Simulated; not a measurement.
# La2As2Hg2Se8, a composed functional: a self-consistent calculation at fixed positions

Program: an electronic-structure code (development build), plane waves with its own PAW datasets. The cell is a known structure type with other elements put in, at an estimated volume. It was generated, and needn't be a real material.

## Input

Lengths are in Å, energies in eV and positions fractional. Keys for the starting density, mixing and convergence are left out.

```yaml
crystal:
  lattice:
    - [-11.019208, 0.0, 0.0]
    - [0.0, -5.462884, 3.374496]
    - [0.0, 5.462884, 3.374496]
  atoms:
    - { symbol: La, position: [0.0, 0.2532, 0.2532] }
    - { symbol: La, position: [0.5, 0.2532, 0.2532] }
    - { symbol: As, position: [0.75, 0.5194, 0.9558] }
    - { symbol: As, position: [0.25, 0.9558, 0.5194] }
    - { symbol: Hg, position: [0.75, 0.86097, 0.52687] }
    - { symbol: Hg, position: [0.25, 0.52687, 0.86097] }
    - { symbol: Se, position: [0.92374, 0.72152, 0.18248] }
    - { symbol: Se, position: [0.07626, 0.18248, 0.72152] }
    - { symbol: Se, position: [0.57626, 0.72152, 0.18248] }
    - { symbol: Se, position: [0.42374, 0.18248, 0.72152] }
    - { symbol: Se, position: [0.75, 0.1446, 0.9624] }
    - { symbol: Se, position: [0.25, 0.9624, 0.1446] }
    - { symbol: Se, position: [0.75, 0.4286, 0.5574] }
    - { symbol: Se, position: [0.25, 0.5574, 0.4286] }
kpoints:
  mp_grid: { grid: [2, 3, 3], shift: [0.0, 0.0, 0.0] }
magnetization:
  spin_polarized: false
scf:
  occupations: { method: fermi_dirac }
  lower_state_search: "off"
hamiltonian:
  pseudopotentials: { kind: paw }
  xc: { exchange: rpbe, correlation: pbe }
basis:
  ecutwfc: 420
```

## Result

- Free energy: -93708.8604 eV per cell, -6693.4900 eV per atom (its zero depends on the PAW datasets)
- Energy extrapolated to zero smearing: -93708.8233 eV per cell
- Valence electrons: 220
- k-points at the start of the run: 8
- Spin: not polarised

Electrons near each atom are the smooth valence density's integral over a sphere (radii in Å: La 1.40, As 1.40, Hg 1.40, Se 1.40). The spheres may overlap, only waves up to 11 Å⁻¹ are summed, and the values aren't ionic charges.

| Atom | Electrons |
|---|---|
| La 1 | 8.06 |
| La 2 | 8.06 |
| As 3 | 14.17 |
| As 4 | 14.17 |
| Hg 5 | 18.55 |
| Hg 6 | 18.55 |
| Se 7 | 15.04 |
| Se 8 | 15.04 |
| Se 9 | 15.04 |
| Se 10 | 15.04 |
| Se 11 | 15.07 |
| Se 12 | 15.07 |
| Se 13 | 15.07 |
| Se 14 | 15.07 |

Long-wave Fourier components of the smooth valence density, as its integral over the cell times exp(-iG·r), in electrons:

| h k l | d, Å | Re | Im |
|---|---|---|---|
| 0 0 1 | 5.742 | -3.60 | -1.33 |
| 0 1 0 | 5.742 | -3.60 | -1.33 |
| 2 0 0 | 5.510 | -68.9 | 0.00 |
| 0 1 -1 | 5.463 | -49.5 | 0.00 |
| 1 0 1 | 5.092 | 7.23 | 9.46 |
| 1 0 -1 | 5.092 | -7.23 | 9.46 |
| 1 1 0 | 5.092 | -7.23 | -9.46 |
| 1 -1 0 | 5.092 | 7.23 | -9.46 |
| 1 1 -1 | 4.894 | 17.6 | 0.00 |
| 1 -1 1 | 4.894 | -17.6 | 0.00 |
| 2 0 1 | 3.975 | 11.9 | -21.1 |
| 2 0 -1 | 3.975 | 11.9 | 21.1 |
| 2 1 0 | 3.975 | 11.9 | -21.1 |
| 2 -1 0 | 3.975 | 11.9 | 21.1 |

This state isn't known to be the ground state.
